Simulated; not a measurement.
# Te2Li5La2Ge4Si2, a composed functional: a self-consistent calculation at fixed positions

Program: an electronic-structure code (development build), plane waves with its own PAW datasets. The cell is a stack of two films. It was generated, and needn't be a real material.

## Input

Lengths are in Å, energies in eV and positions fractional. Keys for the starting density, mixing and convergence are left out.

```yaml
crystal:
  lattice:
    - [4.410872, 0.010638, 0.044141]
    - [-0.01091, -4.581125, -0.00652]
    - [0.173591, 0.025, 17.918167]
  atoms:
    - { symbol: Te, position: [0.357538, 0.746661, 0.053908] }
    - { symbol: Te, position: [0.86589, 0.233741, 0.254533] }
    - { symbol: Li, position: [0.391256, 0.266687, 0.156659] }
    - { symbol: Li, position: [0.864434, 0.75882, 0.366599] }
    - { symbol: Li, position: [0.835316, 0.759621, 0.156873] }
    - { symbol: Li, position: [0.353947, 0.229717, 0.358178] }
    - { symbol: La, position: [0.900235, 0.786575, 0.675165] }
    - { symbol: La, position: [0.369115, 0.799093, 0.488107] }
    - { symbol: Ge, position: [0.972096, 0.308646, 0.807401] }
    - { symbol: Ge, position: [0.901406, 0.296615, 0.925461] }
    - { symbol: Ge, position: [0.412339, 0.777221, 0.926742] }
    - { symbol: Ge, position: [0.410237, 0.806229, 0.798026] }
    - { symbol: Si, position: [0.885009, 0.266189, 0.532959] }
    - { symbol: Si, position: [0.432563, 0.326697, 0.617789] }
    - { symbol: Li, position: [0.903925, 0.808284, 0.880323] }
kpoints:
  mp_grid: { grid: [4, 4, 1], shift: [0.5, 0.0, 0.5] }
magnetization:
  spin_polarized: false
scf:
  occupations: { method: fermi_dirac }
  lower_state_search: "off"
hamiltonian:
  pseudopotentials: { kind: paw }
  xc: { exchange: { rpbe: 0.49, pbe: 0.51 }, correlation: pbesol }
basis:
  ecutwfc: 420
```

## Result

- Free energy: -46042.8588 eV per cell, -3069.5239 eV per atom (its zero depends on the PAW datasets)
- Energy extrapolated to zero smearing: -46042.6877 eV per cell
- Valence electrons: 133
- k-points at the start of the run: 8
- Spin: not polarised

Electrons near each atom are the smooth valence density's integral over a sphere (radii in Å: Te 1.40, Li 1.40, La 1.40, Ge 1.40, Si 1.40). The spheres may overlap, only waves up to 11 Å⁻¹ are summed, and the values aren't ionic charges.

| Atom | Electrons |
|---|---|
| Te 1 | 14.28 |
| Te 2 | 14.20 |
| Li 3 | 2.57 |
| Li 4 | 2.50 |
| Li 5 | 2.57 |
| Li 6 | 2.53 |
| La 7 | 8.20 |
| La 8 | 8.22 |
| Ge 9 | 13.08 |
| Ge 10 | 13.06 |
| Ge 11 | 13.20 |
| Ge 12 | 12.87 |
| Si 13 | 3.11 |
| Si 14 | 3.12 |
| Li 15 | 3.45 |

Long-wave Fourier components of the smooth valence density, as its integral over the cell times exp(-iG·r), in electrons:

| h k l | d, Å | Re | Im |
|---|---|---|---|
| 0 0 1 | 17.916 | 27.6 | 22.3 |
| 0 0 2 | 8.958 | -3.75 | 21.0 |
| 0 0 3 | 5.972 | -10.8 | 12.5 |
| 0 1 0 | 4.581 | 2.89 | 11.0 |
| 0 0 4 | 4.479 | 8.22 | -5.47 |
| 0 1 -1 | 4.441 | 10.3 | 8.75 |
| 0 1 1 | 4.435 | -16.6 | 6.42 |
| 1 0 0 | 4.410 | 3.79 | -2.32 |
| 1 0 1 | 4.302 | 1.73 | -4.89 |
| 1 0 -1 | 4.263 | -9.35 | -7.41 |
| 0 1 -2 | 4.083 | -9.65 | 20.8 |
| 0 1 2 | 4.074 | 6.54 | 21.0 |
| 1 0 2 | 3.988 | -21.6 | -11.0 |
| 1 0 -2 | 3.926 | -16.7 | -22.7 |

This state isn't known to be the ground state.
